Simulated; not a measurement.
# Si2UCu2, PBE +U: a self-consistent calculation at fixed positions

Program: an electronic-structure code (development build), plane waves with its own PAW datasets. The cell is a known structure type with other elements put in, at an estimated volume. It was generated, and needn't be a real material.

## Input

Lengths are in Å, energies in eV and positions fractional. Keys for the starting density, mixing and convergence are left out.

```yaml
crystal:
  lattice:
    - [0.0, 4.2123796, 0.0]
    - [4.2123796, 0.0, 0.0]
    - [2.1061898, 2.1061898, -4.91593601]
  atoms:
    - { symbol: Si, position: [0.383, 0.383, 0.234] }
    - { symbol: Si, position: [0.617, 0.617, 0.766] }
    - { symbol: U, position: [0.0, 0.0, 0.0], spin: 2.0 }
    - { symbol: Cu, position: [0.75, 0.25, 0.5], spin: -1.0 }
    - { symbol: Cu, position: [0.25, 0.75, 0.5], spin: 1.0 }
kpoints:
  mp_grid: { grid: [5, 5, 4], shift: [0.5, 0.5, 0.0] }
magnetization:
  spin_polarized: true
scf:
  occupations: { method: gaussian, width: 0.2822 }
hamiltonian:
  pseudopotentials: { kind: paw }
  xc: pbe
  hubbard:
    projectors: all-electron-ortho-atomic
    sites:
      - { species: Cu, l: d, u: 6.84, j: 0.5 }
      - { species: U, l: f, u: 5.69, j: 0.55 }
basis:
  ecutwfc: 420
```

## Result

- Free energy: -28611.5439 eV per cell, -5722.3088 eV per atom (its zero depends on the PAW datasets)
- Energy extrapolated to zero smearing: -28611.5108 eV per cell
- Valence electrons: 60
- k-points at the start of the run: 33
- Spin: collinear
- Total spin moment of the cell: about 3.0 μB

Electrons near each atom are the smooth valence density's integral over a sphere (radii in Å: Si 1.40, U 1.40, Cu 1.40). The spheres may overlap, only waves up to 11 Å⁻¹ are summed, and the values aren't ionic charges. The spin moments are the program's own, from other spheres that don't overlap.

| Atom | Electrons | Spin moment, μB |
|---|---|---|
| Si 1 | 3.58 | -0.02 |
| Si 2 | 3.58 | -0.02 |
| U 3 | 10.89 | 2.79 |
| Cu 4 | 18.75 | 0.00 |
| Cu 5 | 18.75 | 0.00 |

Long-wave Fourier components of the smooth valence density, as the integral over the cell of the density times exp(-iG·r), in electrons:

| h k l | d, Å | Re | Im |
|---|---|---|---|
| 0 0 1 | 4.916 | -24.0 | 0.00 |
| 0 1 0 | 3.872 | 4.97 | 0.00 |
| 0 1 1 | 3.872 | 4.97 | 0.00 |
| 1 0 0 | 3.872 | 4.97 | 0.00 |
| 1 0 1 | 3.872 | 4.97 | 0.00 |
| 1 1 1 | 2.979 | -21.6 | 0.00 |
| 1 -1 0 | 2.979 | -21.6 | 0.00 |
| 0 1 2 | 2.587 | 4.99 | 0.00 |
| 0 1 -1 | 2.587 | 4.99 | 0.00 |
| 1 0 2 | 2.587 | 4.99 | 0.00 |
| 1 0 -1 | 2.587 | 4.99 | 0.00 |
| 1 1 0 | 2.547 | 31.2 | 0.00 |
| 1 1 2 | 2.547 | 31.2 | 0.00 |
| 1 -1 1 | 2.547 | 31.1 | 0.00 |

This state isn't known to be the ground state. An open f shell has many self-consistent states, and a run often ends in a higher one.
